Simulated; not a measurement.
# BSnAg2S4, RPBE: a self-consistent calculation at fixed positions

Program: an electronic-structure code (development build), plane waves with its own PAW datasets. The cell is a known structure type with other elements put in, then strained and with its atoms displaced. It was generated, and needn't be a real material.

## Input

Lengths are in Å, energies in eV and positions fractional. Keys for the starting density, mixing and convergence are left out.

```yaml
crystal:
  lattice:
    - [-3.227295, 3.382649, 3.763772]
    - [3.239103, -3.369443, 3.761971]
    - [3.204285, 3.347611, -3.751894]
  atoms:
    - { symbol: B, position: [0.011826, 0.010889, 0.021885] }
    - { symbol: Sn, position: [0.505552, 0.493506, 0.005906] }
    - { symbol: Ag, position: [0.683487, 0.20102, 0.491431] }
    - { symbol: Ag, position: [0.315945, 0.806376, 0.50345] }
    - { symbol: S, position: [0.527713, 0.51659, 0.387603] }
    - { symbol: S, position: [0.123182, 0.124661, 0.597866] }
    - { symbol: S, position: [0.488135, 0.886199, 0.024857] }
    - { symbol: S, position: [0.862333, 0.467319, 0.984034] }
kpoints:
  mp_grid: { grid: [4, 4, 4], shift: [0.5, 0.0, 0.5] }
magnetization:
  spin_polarized: false
scf:
  occupations: { method: cold, width: 0.0131 }
  lower_state_search: "off"
hamiltonian:
  pseudopotentials: { kind: paw }
  xc: rpbe
basis:
  ecutwfc: 420
```

## Result

- Free energy: -25003.8871 eV per cell, -3125.4859 eV per atom (its zero depends on the PAW datasets)
- Energy extrapolated to zero smearing: -25003.8870 eV per cell
- Valence electrons: 79
- k-points at the start of the run: 32
- Spin: not polarised

Electrons near each atom are the smooth valence density's integral over a sphere (radii in Å: B 1.15, Sn 1.40, Ag 1.40, S 1.32). The spheres may overlap, only waves up to 11 Å⁻¹ are summed, and the values aren't ionic charges.

| Atom | Electrons |
|---|---|
| B 1 | 1.82 |
| Sn 2 | 12.86 |
| Ag 3 | 18.33 |
| Ag 4 | 18.10 |
| S 5 | 5.58 |
| S 6 | 5.41 |
| S 7 | 5.50 |
| S 8 | 5.52 |

Long-wave Fourier components of the smooth valence density, as its integral over the cell times exp(-iG·r), in electrons:

| h k l | d, Å | Re | Im |
|---|---|---|---|
| 1 0 0 | 5.026 | -24.8 | 0.92 |
| 0 1 -1 | 5.008 | -21.2 | 0.09 |
| 0 1 0 | 4.902 | -0.70 | -1.46 |
| 1 0 -1 | 4.887 | 0.30 | -0.71 |
| 1 -1 0 | 4.670 | -17.0 | -1.94 |
| 0 0 1 | 4.638 | -17.1 | -1.70 |
| 1 1 -1 | 3.763 | -18.9 | 1.26 |
| 1 -1 1 | 3.365 | 27.6 | -0.09 |
| 1 -1 -1 | 3.222 | 26.6 | 0.22 |
| 2 0 -1 | 2.930 | 25.8 | 7.06 |
| 0 2 -1 | 2.930 | 28.3 | 7.08 |
| 1 1 0 | 2.929 | 26.6 | -7.78 |
| 1 1 -2 | 2.916 | 27.5 | -7.80 |
| 2 -1 0 | 2.781 | 6.09 | -3.57 |

This state isn't known to be the ground state.
